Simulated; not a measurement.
# CBH3, HSE06: a self-consistent calculation at fixed positions

Program: an electronic-structure code (development build), plane waves with its own PAW datasets. The system is an isolated atom, molecule or cluster in a periodic box.

## Input

Lengths are in Å, energies in eV and positions fractional. Keys for the starting density, mixing and convergence are left out.

```yaml
crystal:
  lattice:
    - [10.932365, 0.0, 0.0]
    - [0.0, 9.898433, 0.0]
    - [0.0, 0.0, 11.59684]
  atoms:
    - { symbol: C, position: [0.577574331, 0.466325324, 0.41865837], spin: 2.0 }
    - { symbol: B, position: [0.514199357, 0.486727311, 0.541175646] }
    - { symbol: H, position: [0.582778254, 0.557782473, 0.376583247] }
    - { symbol: H, position: [0.417221746, 0.442217527, 0.556383199] }
    - { symbol: H, position: [0.576575465, 0.525027635, 0.623416753] }
kpoints:
  mp_grid: { grid: [1, 1, 1], shift: [0, 0, 0] }
magnetization:
  spin_polarized: true
scf:
  occupations: { method: fermi_dirac, width: 0.0291 }
hamiltonian:
  pseudopotentials: { kind: paw }
  xc: hse06
basis:
  ecutwfc: 420
```

## Result

- Free energy: -450.0861 eV per cell, -90.0172 eV per atom (its zero depends on the PAW datasets)
- Valence electrons: 10
- k-points at the start of the run: 1
- Spin: collinear
- Total spin moment of the cell: about 0.0 μB

Electrons near each atom are the smooth valence density's integral over a sphere (radii in Å: C 1.06, B 1.15, H 0.66). The spheres may overlap, only waves up to 11 Å⁻¹ are summed, and the values aren't ionic charges. The spin moments are the program's own, from other spheres that don't overlap.

| Atom | Electrons | Spin moment, μB |
|---|---|---|
| C 1 | 3.76 | 0.01 |
| B 2 | 3.27 | 0.00 |
| H 3 | 0.94 | 0.00 |
| H 4 | 0.80 | -0.01 |
| H 5 | 0.74 | 0.01 |

Long-wave Fourier components of the smooth valence density, as its integral over the cell times exp(-iG·r), in electrons:

| h k l | d, Å | Re | Im |
|---|---|---|---|
| 0 0 1 | 11.597 | -8.38 | -0.83 |
| 1 0 0 | 10.932 | -8.70 | 2.53 |
| 0 1 0 | 9.898 | -9.19 | -1.01 |
| 1 0 1 | 7.955 | 8.32 | -1.36 |
| 1 0 -1 | 7.955 | 6.31 | -2.57 |
| 0 1 1 | 7.529 | 7.55 | 1.66 |
| 0 1 -1 | 7.529 | 7.87 | 0.23 |
| 1 1 0 | 7.338 | 8.06 | -1.48 |
| 1 -1 0 | 7.338 | 7.96 | -3.19 |
| 1 1 1 | 6.201 | -7.58 | 0.28 |
| 1 1 -1 | 6.201 | -6.02 | 1.74 |
| 1 -1 1 | 6.201 | -7.71 | 2.30 |
| 1 -1 -1 | 6.201 | -5.67 | 2.92 |
| 0 0 2 | 5.798 | 4.57 | 1.15 |

This state isn't known to be the ground state.
